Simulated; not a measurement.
# FeMnF2, PBE: a self-consistent calculation at fixed positions

Program: an electronic-structure code (development build), plane waves with its own PAW datasets. The cell is a known structure type with other elements put in, at an estimated volume. It was generated, and needn't be a real material.

## Input

Lengths are in Å, energies in eV and positions fractional. Keys for the starting density, mixing and convergence are left out.

```yaml
crystal:
  lattice:
    - [0.0, 2.943287, 0.0]
    - [2.82184, -1.471643, 0.0]
    - [1.517273, 0.0, -5.824881]
  atoms:
    - { symbol: Fe, position: [0.5, 0.0, 0.5], spin: 2.55, spin_axis: [0.0, 0.0, 1.0] }
    - { symbol: Mn, position: [0.0, 0.0, 0.0], spin: 2.87, spin_axis: [0.99643, 0.0, 0.08443] }
    - { symbol: F, position: [0.416, 0.832, 0.857] }
    - { symbol: F, position: [0.584, 0.168, 0.143] }
kpoints:
  mp_grid: { grid: [7, 7, 3], shift: [0.0, 0.0, 0.5] }
magnetization:
  noncollinear: true
  spin_orbit: false
scf:
  occupations: { method: fermi_dirac }
hamiltonian:
  pseudopotentials: { kind: paw }
  xc: pbe
basis:
  ecutwfc: 420
```

## Result

The moments were held by a constraint that the input above leaves out: spin_locking {"lock_directions": true}.

- Free energy: -9992.2041 eV per cell, -2498.0510 eV per atom (its zero depends on the PAW datasets)
- Energy extrapolated to zero smearing: -9992.1504 eV per cell
- Valence electrons: 45
- k-points at the start of the run: 44
- Spin: spinor wavefunctions
- Total spin moment of the cell: about (4.3, 0.0, 3.5) μB

Electrons near each atom are the smooth valence density's integral over a sphere (radii in Å: Fe 1.40, Mn 1.40, F 0.96). The spheres may overlap, only waves up to 11 Å⁻¹ are summed, and the values aren't ionic charges. The spin moments are the program's own, under a smooth weight round each atom that overlaps its neighbours', so an atom can show some of a neighbour's spin and they needn't add up to the total.

| Atom | Electrons | Spin moment (x, y, z), μB |
|---|---|---|
| Fe 1 | 15.15 | -0.01, 0.00, 2.94 |
| Mn 2 | 15.75 | 3.76, 0.00, 0.33 |
| F 3 | 6.89 | 0.73, 0.00, 0.17 |
| F 4 | 6.89 | 0.73, 0.00, 0.17 |

Long-wave Fourier components of the smooth valence density, as its integral over the cell times exp(-iG·r), in electrons:

| h k l | d, Å | Re | Im |
|---|---|---|---|
| 0 0 1 | 5.825 | 6.89 | 0.00 |
| 0 0 2 | 2.912 | 19.1 | 0.00 |
| 0 1 1 | 2.754 | -4.68 | 0.00 |
| 0 1 0 | 2.731 | 25.6 | 0.00 |
| 1 0 0 | 2.591 | -9.38 | 0.00 |
| 1 -1 0 | 2.591 | -9.38 | 0.00 |
| 1 0 1 | 2.480 | 17.8 | 0.00 |
| 1 -1 -1 | 2.480 | 17.8 | 0.00 |
| 0 1 2 | 2.303 | 9.47 | 0.00 |
| 1 0 -1 | 2.269 | 9.50 | 0.00 |
| 1 -1 1 | 2.269 | 9.50 | 0.00 |
| 0 1 -1 | 2.263 | 8.01 | 0.00 |
| 1 0 2 | 2.062 | 4.85 | 0.00 |
| 1 -1 -2 | 2.062 | 4.85 | 0.00 |
